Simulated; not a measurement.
# O2F4Sn4, r2SCAN: a self-consistent calculation at fixed positions

Program: an electronic-structure code (development build), plane waves with its own PAW datasets. The cell matches entry 2106752 of the Crystallography Open Database, at 1.029 times its volume per atom.

## Input

Lengths are in Å, energies in eV and positions fractional. Keys for the starting density, mixing and convergence are left out.

```yaml
crystal:
  lattice:
    - [4.693146, 4.077221, 0.0]
    - [4.693146, -4.077221, 0.0]
    - [0.704164, 0.0, -5.074666]
  atoms:
    - { symbol: O, position: [0.392, 0.392, 0.697] }
    - { symbol: O, position: [0.608, 0.608, 0.303] }
    - { symbol: F, position: [0.854, 0.496, 0.801] }
    - { symbol: F, position: [0.504, 0.146, 0.199] }
    - { symbol: F, position: [0.146, 0.504, 0.199] }
    - { symbol: F, position: [0.496, 0.854, 0.801] }
    - { symbol: Sn, position: [0.2964, 0.7036, 0.5] }
    - { symbol: Sn, position: [0.7036, 0.2964, 0.5] }
    - { symbol: Sn, position: [0.2167, 0.2167, 0.9857] }
    - { symbol: Sn, position: [0.7833, 0.7833, 0.0143] }
kpoints:
  mp_grid: { grid: [3, 3, 4], shift: [0.5, 0.5, 0.0] }
magnetization:
  spin_polarized: false
scf:
  occupations: { method: fermi_dirac }
  lower_state_search: "off"
hamiltonian:
  pseudopotentials: { kind: paw }
  xc: r2scan
basis:
  ecutwfc: 500
```

## Result

- Free energy: -28533.8860 eV per cell, -2853.3886 eV per atom (its zero depends on the PAW datasets)
- Energy extrapolated to zero smearing: -28533.8860 eV per cell
- Valence electrons: 96
- k-points at the start of the run: 14
- Spin: not polarised

Electrons near each atom are the smooth valence density's integral over a sphere (radii in Å: O 0.95, F 0.96, Sn 1.40). The spheres may overlap, only waves up to 11 Å⁻¹ are summed, and the values aren't ionic charges.

| Atom | Electrons |
|---|---|
| O 1 | 5.75 |
| O 2 | 5.75 |
| F 3 | 6.72 |
| F 4 | 6.72 |
| F 5 | 6.72 |
| F 6 | 6.72 |
| Sn 7 | 12.10 |
| Sn 8 | 12.10 |
| Sn 9 | 12.16 |
| Sn 10 | 12.16 |

Long-wave Fourier components of the smooth valence density, as its integral over the cell times exp(-iG·r), in electrons:

| h k l | d, Å | Re | Im |
|---|---|---|---|
| 0 1 0 | 6.130 | -15.8 | 0.00 |
| 1 0 0 | 6.130 | -15.8 | 0.00 |
| 0 0 1 | 5.075 | 4.49 | 0.00 |
| 1 1 0 | 4.649 | -10.6 | 0.00 |
| 0 1 1 | 4.096 | 9.87 | 0.00 |
| 1 0 1 | 4.096 | 9.87 | 0.00 |
| 1 -1 0 | 4.077 | -1.71 | 0.00 |
| 0 1 -1 | 3.746 | 11.6 | 0.00 |
| 1 0 -1 | 3.746 | 11.6 | 0.00 |
| 1 1 1 | 3.690 | -31.0 | 0.00 |
| 1 1 -1 | 3.215 | -46.7 | 0.00 |
| 1 -1 1 | 3.178 | 23.7 | 0.00 |
| 1 -1 -1 | 3.178 | 23.7 | 0.00 |
| 0 2 0 | 3.065 | -18.6 | 0.00 |

This state isn't known to be the ground state.
